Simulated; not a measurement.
# Os2As3P, a composed functional: a self-consistent calculation at fixed positions

Program: an electronic-structure code (development build), plane waves with its own PAW datasets. The cell is a crystal's, with a point defect. It was generated, and needn't be a real material.

## Input

Lengths are in Å, energies in eV and positions fractional. Keys for the starting density, mixing and convergence are left out.

```yaml
crystal:
  lattice:
    - [5.368638, 0.010668, 0.006504]
    - [0.012185, 6.125414, 0.001625]
    - [0.003603, 0.000788, 2.98236]
  atoms:
    - { symbol: Os, position: [0.976678, 0.016716, 0.005965] }
    - { symbol: Os, position: [0.487147, 0.487072, 0.459645] }
    - { symbol: As, position: [0.15666, 0.369076, 0.000989] }
    - { symbol: As, position: [0.801342, 0.631449, 0.021589] }
    - { symbol: P, position: [0.651478, 0.153627, 0.541039] }
    - { symbol: As, position: [0.335108, 0.881422, 0.474695] }
kpoints:
  mp_grid: { grid: [4, 3, 6], shift: [0.5, 0.0, 0.0] }
magnetization:
  spin_polarized: false
scf:
  occupations: { method: fermi_dirac, width: 0.0144 }
  lower_state_search: "off"
hamiltonian:
  pseudopotentials: { kind: paw }
  xc: { exchange: r2scan, correlation: pbesol }
basis:
  ecutwfc: 500
```

## Result

- Free energy: -38194.8932 eV per cell, -6365.8155 eV per atom (its zero depends on the PAW datasets)
- Energy extrapolated to zero smearing: -38194.8932 eV per cell
- Valence electrons: 82
- k-points at the start of the run: 36
- Spin: not polarised

Electrons near each atom are the smooth valence density's integral over a sphere (radii in Å: Os 1.40, As 1.40, P 1.39). The spheres may overlap, only waves up to 11 Å⁻¹ are summed, and the values aren't ionic charges.

| Atom | Electrons |
|---|---|
| Os 1 | 15.10 |
| Os 2 | 15.40 |
| As 3 | 14.58 |
| As 4 | 14.49 |
| P 5 | 5.04 |
| As 6 | 14.30 |

Long-wave Fourier components of the smooth valence density, as its integral over the cell times exp(-iG·r), in electrons:

| h k l | d, Å | Re | Im |
|---|---|---|---|
| 0 1 0 | 6.125 | -6.15 | 3.32 |
| 1 0 0 | 5.369 | 2.52 | -5.84 |
| 1 1 0 | 4.045 | 4.09 | -9.42 |
| 1 -1 0 | 4.029 | 17.1 | 0.59 |
| 0 2 0 | 3.063 | 16.8 | 8.00 |
| 0 0 1 | 2.982 | 8.65 | -5.24 |
| 2 0 0 | 2.684 | -0.36 | 7.49 |
| 0 1 1 | 2.682 | -2.29 | -3.67 |
| 0 1 -1 | 2.681 | -6.14 | -7.17 |
| 1 2 0 | 2.665 | 24.6 | -5.42 |
| 1 -2 0 | 2.656 | -26.3 | 4.17 |
| 1 0 1 | 2.610 | 28.1 | 11.3 |
| 1 0 -1 | 2.604 | 29.0 | 7.65 |
| 2 1 0 | 2.462 | -11.9 | 1.37 |

This state isn't known to be the ground state.
